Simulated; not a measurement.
# Zn, PBE: a self-consistent calculation at fixed positions

Program: an electronic-structure code (development build), plane waves with its own PAW datasets. The system is an isolated atom, molecule or cluster in a periodic box.

## Input

Lengths are in Å, energies in eV and positions fractional. Keys for the starting density, mixing and convergence are left out.

```yaml
crystal:
  lattice:
    - [5.902296, 0.0, 0.0]
    - [0.0, 7.113469, 0.0]
    - [0.0, 0.0, 9.396256]
  atoms:
    - { symbol: Zn, position: [0.674074, 0.344523, 0.221462] }
kpoints:
  mp_grid: { grid: [1, 1, 1], shift: [0.0, 0.0, 0.0] }
magnetization:
  spin_polarized: false
scf:
  occupations: { method: fermi_dirac }
  lower_state_search: "off"
hamiltonian:
  pseudopotentials: { kind: paw }
  xc: pbe
basis:
  ecutwfc: 420
```

## Result

- Free energy: -3318.0608 eV per cell, -3318.0608 eV per atom (its zero depends on the PAW datasets)
- Energy extrapolated to zero smearing: -3318.0608 eV per cell
- Valence electrons: 12
- k-points at the start of the run: 1
- Spin: not polarised

Electrons near each atom are the smooth valence density's integral over a sphere (radii in Å: Zn 1.40). The spheres may overlap, only waves up to 11 Å⁻¹ are summed, and the values aren't ionic charges.

| Atom | Electrons |
|---|---|
| Zn 1 | 10.81 |

Long-wave Fourier components of the smooth valence density, as its integral over the cell times exp(-iG·r), in electrons:

| h k l | d, Å | Re | Im |
|---|---|---|---|
| 0 0 1 | 9.396 | 2.04 | -11.3 |
| 0 1 0 | 7.114 | -6.20 | -9.18 |
| 1 0 0 | 5.902 | -4.91 | 9.49 |
| 0 1 1 | 5.671 | -9.73 | 4.28 |
| 0 1 -1 | 5.671 | 7.61 | -7.42 |
| 1 0 1 | 4.998 | 8.15 | 6.28 |
| 1 0 -1 | 4.998 | -9.83 | -3.02 |
| 0 0 2 | 4.698 | -9.50 | -3.56 |
| 1 1 0 | 4.542 | 9.94 | -1.17 |
| 1 -1 0 | 4.542 | -4.80 | -8.78 |
| 1 1 1 | 4.090 | 0.60 | -9.65 |
| 1 1 -1 | 4.090 | 2.82 | 9.25 |
| 1 -1 1 | 4.090 | -9.18 | 3.05 |
| 1 -1 -1 | 4.090 | 7.53 | -6.08 |

This state isn't known to be the ground state.
